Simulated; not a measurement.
# Ti2Co6, r2SCAN +U: a self-consistent calculation at fixed positions

Program: an electronic-structure code (development build), plane waves with its own PAW datasets. The cell is a known structure type with other elements put in, at an estimated volume. It was generated, and needn't be a real material.

## Input

Lengths are in Å, energies in eV and positions fractional. Keys for the starting density, mixing and convergence are left out.

```yaml
crystal:
  lattice:
    - [5.08733664, 0.0, 0.0]
    - [-2.54366832, 4.40576602, 0.0]
    - [0.0, 0.0, 4.0826762]
  atoms:
    - { symbol: Ti, position: [0.3333, 0.6667, 0.25] }
    - { symbol: Ti, position: [0.6666, 0.3333, 0.75] }
    - { symbol: Co, position: [0.8373, 0.6746, 0.25] }
    - { symbol: Co, position: [0.1627, 0.8373, 0.75] }
    - { symbol: Co, position: [0.3254, 0.1627, 0.25] }
    - { symbol: Co, position: [0.1627, 0.3254, 0.75] }
    - { symbol: Co, position: [0.8373, 0.1627, 0.25] }
    - { symbol: Co, position: [0.6746, 0.8373, 0.75] }
kpoints:
  mp_grid: { grid: [4, 4, 5], shift: [0.0, 0.0, 0.5] }
magnetization:
  spin_polarized: false
scf:
  occupations: { method: fermi_dirac }
  lower_state_search: "off"
hamiltonian:
  pseudopotentials: { kind: paw }
  xc: r2scan
  hubbard:
    projectors: all-electron-ortho-atomic
    sites:
      - { species: Co, l: d, u: 4.37, j: 1.0 }
      - { species: Ti, l: d, u: 5.86, j: 0.76 }
basis:
  ecutwfc: 500
```

## Result

- Free energy: -35772.5198 eV per cell, -4471.5650 eV per atom (its zero depends on the PAW datasets)
- Energy extrapolated to zero smearing: -35772.4050 eV per cell
- Valence electrons: 126
- k-points at the start of the run: 21
- Spin: not polarised

Electrons near each atom are the smooth valence density's integral over a sphere (radii in Å: Ti 1.40, Co 1.39). The spheres may overlap, only waves up to 11 Å⁻¹ are summed, and the values aren't ionic charges.

| Atom | Electrons |
|---|---|
| Ti 1 | 11.25 |
| Ti 2 | 11.25 |
| Co 3 | 17.18 |
| Co 4 | 17.18 |
| Co 5 | 17.18 |
| Co 6 | 17.18 |
| Co 7 | 17.18 |
| Co 8 | 17.18 |

Eigenvalues of the Hubbard occupation matrices (for one spin):

- Ti 1 3d: 0.25 0.25 0.28 0.28 0.28
- Ti 2 3d: 0.25 0.25 0.28 0.28 0.28
- Co 3 3d: 0.71 0.71 0.75 0.91 0.93
- Co 4 3d: 0.71 0.71 0.75 0.91 0.93
- Co 5 3d: 0.71 0.71 0.75 0.91 0.93
- Co 6 3d: 0.71 0.71 0.75 0.91 0.93
- Co 7 3d: 0.71 0.71 0.75 0.91 0.93
- Co 8 3d: 0.71 0.71 0.75 0.91 0.93

Long-wave Fourier components of the smooth valence density, as its integral over the cell times exp(-iG·r), in electrons:

| h k l | d, Å | Re | Im |
|---|---|---|---|
| 0 1 0 | 4.406 | 8.05 | 0.00 |
| 1 0 0 | 4.406 | 8.04 | 0.00 |
| 1 -1 0 | 4.406 | 8.04 | 0.00 |
| 0 1 1 | 2.995 | -8.31 | 0.00 |
| 0 1 -1 | 2.995 | 8.31 | 0.00 |
| 1 0 1 | 2.995 | 8.31 | 0.00 |
| 1 0 -1 | 2.995 | -8.31 | 0.00 |
| 1 -1 1 | 2.995 | -8.31 | 0.00 |
| 1 -1 -1 | 2.995 | 8.31 | 0.00 |
| 1 1 0 | 2.544 | -10.5 | 0.00 |
| 1 -2 0 | 2.544 | -10.5 | 0.00 |
| 2 -1 0 | 2.544 | -10.5 | 0.01 |
| 0 2 0 | 2.203 | -36.3 | 0.00 |
| 2 0 0 | 2.203 | -36.3 | 0.00 |

This state isn't known to be the ground state.
